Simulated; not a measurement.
# Be7Pd7, a composed functional: a self-consistent calculation at fixed positions

Program: an electronic-structure code (development build), plane waves with its own PAW datasets. The cell is a slab in vacuum. It was generated, and needn't be a real material.

## Input

Lengths are in Å, energies in eV and positions fractional. Keys for the starting density, mixing and convergence are left out.

```yaml
crystal:
  lattice:
    - [2.757766, 0.0, 0.0]
    - [0.018093, -2.80962, 0.0]
    - [0.0, 0.0, 35.51734717]
  atoms:
    - { symbol: Be, position: [0.959576, 0.976292, 0.23931968] }
    - { symbol: Be, position: [0.980715, 0.008479, 0.3225855] }
    - { symbol: Be, position: [0.965691, 0.074125, 0.40370395] }
    - { symbol: Be, position: [0.969644, 0.045201, 0.48419046] }
    - { symbol: Be, position: [0.969262, 0.006733, 0.56311828] }
    - { symbol: Be, position: [0.974831, 0.035935, 0.6434921] }
    - { symbol: Be, position: [0.951258, 0.03331, 0.72323937] }
    - { symbol: Pd, position: [0.486838, 0.474168, 0.28094267] }
    - { symbol: Pd, position: [0.450125, 0.486727, 0.36323217] }
    - { symbol: Pd, position: [0.484351, 0.571442, 0.44042821] }
    - { symbol: Pd, position: [0.512728, 0.503516, 0.52278803] }
    - { symbol: Pd, position: [0.473679, 0.489575, 0.60308702] }
    - { symbol: Pd, position: [0.420739, 0.519419, 0.68139101] }
    - { symbol: Pd, position: [0.446692, 0.507096, 0.76068033] }
kpoints:
  mp_grid: { grid: [6, 6, 1], shift: [0.5, 0.0, 0.0] }
magnetization:
  spin_polarized: false
scf:
  occupations: { method: cold, width: 0.0134 }
  lower_state_search: "off"
hamiltonian:
  pseudopotentials: { kind: paw }
  xc: { exchange: { b88: 0.27, pbe: 0.73 }, correlation: lda }
efield:
  axis: 3
  dipole_correction: true
  amplitude: -0.263
basis:
  ecutwfc: 420
```

## Result

- Free energy: -49881.6732 eV per cell, -3562.9767 eV per atom (its zero depends on the PAW datasets)
- Energy extrapolated to zero smearing: -49881.6730 eV per cell
- Valence electrons: 140
- k-points at the start of the run: 18
- Spin: not polarised

Electrons near each atom are the smooth valence density's integral over a sphere (radii in Å: Be 1.31, Pd 1.40). The spheres may overlap, only waves up to 11 Å⁻¹ are summed, and the values aren't ionic charges.

| Atom | Electrons |
|---|---|
| Be 1 | 1.61 |
| Be 2 | 2.14 |
| Be 3 | 2.38 |
| Be 4 | 2.17 |
| Be 5 | 2.21 |
| Be 6 | 2.31 |
| Be 7 | 2.22 |
| Pd 8 | 17.56 |
| Pd 9 | 17.65 |
| Pd 10 | 17.66 |
| Pd 11 | 17.68 |
| Pd 12 | 17.66 |
| Pd 13 | 17.68 |
| Pd 14 | 17.40 |

Long-wave Fourier components of the smooth valence density, as its integral over the cell times exp(-iG·r), in electrons:

| h k l | d, Å | Re | Im |
|---|---|---|---|
| 0 0 1 | 35.517 | -78.0 | 9.05 |
| 0 0 2 | 17.759 | -14.7 | 2.77 |
| 0 0 3 | 11.839 | 22.6 | -8.14 |
| 0 0 4 | 8.879 | 12.0 | -5.08 |
| 0 0 5 | 7.104 | -7.22 | 5.32 |
| 0 0 6 | 5.920 | -12.8 | 8.35 |
| 0 0 7 | 5.074 | 3.07 | -0.82 |
| 0 0 8 | 4.440 | 9.97 | -15.5 |
| 0 0 9 | 3.946 | -0.77 | 0.60 |
| 0 0 10 | 3.552 | -5.98 | 17.8 |
| 0 0 11 | 3.229 | 0.35 | 15.0 |
| 0 0 12 | 2.960 | -4.12 | -66.8 |
| 0 1 0 | 2.810 | -72.9 | 2.78 |
| 0 1 1 | 2.801 | 38.3 | -9.77 |

This state isn't known to be the ground state.
